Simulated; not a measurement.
# Sb2Ni2Re, r2SCAN: a self-consistent calculation at fixed positions

Program: an electronic-structure code (development build), plane waves with its own PAW datasets. The cell is a known structure type with other elements put in, at an estimated volume. It was generated, and needn't be a real material.

## Input

Lengths are in Å, energies in eV and positions fractional. Keys for the starting density, mixing and convergence are left out.

```yaml
crystal:
  lattice:
    - [0.0, 4.082153, 0.0]
    - [4.082153, 0.0, 0.0]
    - [2.041076, 2.041076, -4.698164]
  atoms:
    - { symbol: Sb, position: [0.375, 0.375, 0.25] }
    - { symbol: Sb, position: [0.625, 0.625, 0.75] }
    - { symbol: Ni, position: [0.75, 0.25, 0.5] }
    - { symbol: Ni, position: [0.25, 0.75, 0.5] }
    - { symbol: Re, position: [0.0, 0.0, 0.0] }
kpoints:
  mp_grid: { grid: [5, 5, 4], shift: [0.0, 0.0, 0.5] }
magnetization:
  spin_polarized: false
scf:
  occupations: { method: cold, width: 0.2705 }
  lower_state_search: "off"
hamiltonian:
  pseudopotentials: { kind: paw }
  xc: r2scan
basis:
  ecutwfc: 500
```

## Result

- Free energy: -35563.6329 eV per cell, -7112.7266 eV per atom (its zero depends on the PAW datasets)
- Energy extrapolated to zero smearing: -35563.6423 eV per cell
- Valence electrons: 81
- k-points at the start of the run: 30
- Spin: not polarised

Electrons near each atom are the smooth valence density's integral over a sphere (radii in Å: Sb 1.40, Ni 1.38, Re 1.40). The spheres may overlap, only waves up to 11 Å⁻¹ are summed, and the values aren't ionic charges.

| Atom | Electrons |
|---|---|
| Sb 1 | 13.69 |
| Sb 2 | 13.69 |
| Ni 3 | 18.22 |
| Ni 4 | 18.22 |
| Re 5 | 13.34 |

Long-wave Fourier components of the smooth valence density, as its integral over the cell times exp(-iG·r), in electrons:

| h k l | d, Å | Re | Im |
|---|---|---|---|
| 0 0 1 | 4.698 | -20.3 | 0.00 |
| 0 1 0 | 3.744 | -4.65 | 0.00 |
| 0 1 1 | 3.744 | -4.65 | 0.00 |
| 1 0 1 | 3.744 | -4.65 | 0.00 |
| 1 0 0 | 3.744 | -4.65 | 0.00 |
| 1 1 1 | 2.886 | -1.85 | 0.00 |
| 1 -1 0 | 2.886 | -1.85 | 0.00 |
| 0 1 2 | 2.485 | 17.1 | 0.00 |
| 1 0 2 | 2.485 | 17.1 | 0.00 |
| 0 1 -1 | 2.485 | 17.1 | 0.00 |
| 1 0 -1 | 2.485 | 17.1 | 0.00 |
| 1 1 0 | 2.459 | 30.9 | 0.00 |
| 1 1 2 | 2.459 | 30.9 | 0.00 |
| 1 -1 1 | 2.459 | 30.9 | 0.00 |

This state isn't known to be the ground state.
